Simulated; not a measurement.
# Ni12Pr2, a composed functional: a self-consistent calculation at fixed positions

Program: an electronic-structure code (development build), plane waves with its own PAW datasets. The cell is a known structure type with other elements put in, at an estimated volume. It was generated, and needn't be a real material.

## Input

Lengths are in Å, energies in eV and positions fractional. Keys for the starting density, mixing and convergence are left out.

```yaml
crystal:
  lattice:
    - [3.39522, 3.386475, 0.0]
    - [3.39522, -3.386475, 0.0]
    - [1.419136, 0.0, -7.808997]
  atoms:
    - { symbol: Ni, position: [0.8433, 0.9599, 0.6351] }
    - { symbol: Ni, position: [0.0401, 0.1567, 0.8649] }
    - { symbol: Ni, position: [0.1567, 0.0401, 0.3649] }
    - { symbol: Ni, position: [0.9599, 0.8433, 0.1351] }
    - { symbol: Ni, position: [0.5421, 0.1649, 0.8725] }
    - { symbol: Ni, position: [0.8351, 0.4579, 0.6275] }
    - { symbol: Ni, position: [0.4579, 0.8351, 0.1275] }
    - { symbol: Ni, position: [0.1649, 0.5421, 0.3725] }
    - { symbol: Pr, position: [0.3148, 0.6852, 0.75] }
    - { symbol: Pr, position: [0.6852, 0.3148, 0.25] }
    - { symbol: Ni, position: [0.3821, 0.2213, 0.5814] }
    - { symbol: Ni, position: [0.7787, 0.6179, 0.9186] }
    - { symbol: Ni, position: [0.6179, 0.7787, 0.4186] }
    - { symbol: Ni, position: [0.2213, 0.3821, 0.0814] }
kpoints:
  mp_grid: { grid: [4, 4, 3], shift: [0.0, 0.0, 0.0] }
magnetization:
  spin_polarized: false
scf:
  occupations: { method: gaussian, width: 0.025 }
  lower_state_search: "off"
hamiltonian:
  pseudopotentials: { kind: paw }
  xc: { exchange: rpbe, correlation: vwn5 }
basis:
  ecutwfc: 420
```

## Result

- Free energy: -84530.8484 eV per cell, -6037.9177 eV per atom (its zero depends on the PAW datasets)
- Energy extrapolated to zero smearing: -84530.8449 eV per cell
- Valence electrons: 242
- k-points at the start of the run: 17
- Spin: not polarised

Electrons near each atom are the smooth valence density's integral over a sphere (radii in Å: Ni 1.38, Pr 1.40). The spheres may overlap, only waves up to 11 Å⁻¹ are summed, and the values aren't ionic charges.

| Atom | Electrons |
|---|---|
| Ni 1 | 17.91 |
| Ni 2 | 17.91 |
| Ni 3 | 17.91 |
| Ni 4 | 17.91 |
| Ni 5 | 17.92 |
| Ni 6 | 17.92 |
| Ni 7 | 17.92 |
| Ni 8 | 17.92 |
| Pr 9 | 10.73 |
| Pr 10 | 10.73 |
| Ni 11 | 17.86 |
| Ni 12 | 17.86 |
| Ni 13 | 17.86 |
| Ni 14 | 17.86 |

Long-wave Fourier components of the smooth valence density, as its integral over the cell times exp(-iG·r), in electrons:

| h k l | d, Å | Re | Im |
|---|---|---|---|
| 1 0 0 | 4.756 | 9.03 | 0.00 |
| 0 1 0 | 4.756 | 9.03 | 0.00 |
| 1 0 1 | 4.313 | -26.6 | 0.00 |
| 0 1 1 | 4.313 | 26.6 | 0.00 |
| 0 0 2 | 3.905 | 6.57 | 0.00 |
| 1 0 -1 | 3.850 | 29.6 | 0.00 |
| 0 1 -1 | 3.850 | -29.6 | 0.00 |
| 1 -1 0 | 3.386 | 23.2 | 0.00 |
| 1 1 0 | 3.341 | -29.2 | 0.00 |
| 1 0 2 | 3.226 | -1.05 | 0.00 |
| 0 1 2 | 3.226 | -1.05 | 0.00 |
| 1 -1 1 | 3.107 | 14.4 | 0.00 |
| 1 -1 -1 | 3.107 | -14.4 | 0.00 |
| 0 1 -2 | 2.845 | -15.2 | 0.00 |

This state isn't known to be the ground state.
